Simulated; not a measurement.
# Pr2O2Br2, PBE +U: a self-consistent calculation at fixed positions

Program: an electronic-structure code (development build), plane waves with its own PAW datasets. The cell is a known structure type with other elements put in, at an estimated volume. It was generated, and needn't be a real material.

## Input

Lengths are in Å, energies in eV and positions fractional. Keys for the starting density, mixing and convergence are left out.

```yaml
crystal:
  lattice:
    - [4.18060264, 0.0, 0.0]
    - [0.0, 4.18060264, 0.0]
    - [0.0, 0.0, 7.86955394]
  atoms:
    - { symbol: Pr, position: [0.0, 0.5, 0.16] }
    - { symbol: Pr, position: [0.5, 0.0, 0.84] }
    - { symbol: O, position: [0.0, 0.0, 0.0] }
    - { symbol: O, position: [0.5, 0.5, 0.0] }
    - { symbol: Br, position: [0.0, 0.5, 0.64] }
    - { symbol: Br, position: [0.5, 0.0, 0.36] }
kpoints:
  mp_grid: { grid: [4, 4, 3], shift: [0.0, 0.0, 0.0] }
magnetization:
  spin_polarized: true
scf:
  occupations: { method: fermi_dirac }
hamiltonian:
  pseudopotentials: { kind: paw }
  xc: pbe
  hubbard:
    projectors: all-electron-ortho-atomic
    sites: [{ species: Pr, l: f, u_eff: 6.84 }]
basis:
  ecutwfc: 420
```

## Result

- Free energy: -20580.9587 eV per cell, -3430.1598 eV per atom (its zero depends on the PAW datasets)
- Energy extrapolated to zero smearing: -20580.9587 eV per cell
- Valence electrons: 52
- k-points at the start of the run: 12
- Spin: collinear
- Total spin moment of the cell: about 4.0 μB

Electrons near each atom are the smooth valence density's integral over a sphere (radii in Å: Pr 1.40, O 0.95, Br 1.40). The spheres may overlap, only waves up to 11 Å⁻¹ are summed, and the values aren't ionic charges. The spin moments are the program's own, from other spheres that don't overlap.

| Atom | Electrons | Spin moment, μB |
|---|---|---|
| Pr 1 | 10.26 | 1.92 |
| Pr 2 | 10.26 | 1.92 |
| O 3 | 5.66 | -0.02 |
| O 4 | 5.66 | -0.02 |
| Br 5 | 6.09 | -0.01 |
| Br 6 | 6.09 | -0.01 |

Long-wave Fourier components of the smooth valence density, as its integral over the cell times exp(-iG·r), in electrons:

| h k l | d, Å | Re | Im |
|---|---|---|---|
| 0 0 1 | 7.870 | 15.7 | 0.00 |
| 0 0 2 | 3.935 | 2.51 | 0.00 |
| 0 1 1 | 3.692 | 0.00 | 5.85 |
| 0 1 -1 | 3.692 | 0.00 | -5.85 |
| 1 0 1 | 3.692 | 0.00 | -5.85 |
| 1 0 -1 | 3.692 | 0.00 | 5.85 |
| 1 1 0 | 2.956 | -7.46 | 0.00 |
| 1 -1 0 | 2.956 | -7.46 | 0.00 |
| 0 1 2 | 2.865 | 0.00 | 14.7 |
| 0 1 -2 | 2.865 | 0.00 | -14.7 |
| 1 0 2 | 2.865 | 0.00 | -14.7 |
| 1 0 -2 | 2.865 | 0.00 | 14.7 |
| 1 1 1 | 2.767 | 6.39 | 0.00 |
| 1 1 -1 | 2.767 | 6.39 | 0.00 |

This state isn't known to be the ground state. An open f shell has many self-consistent states, and a run often ends in a higher one.
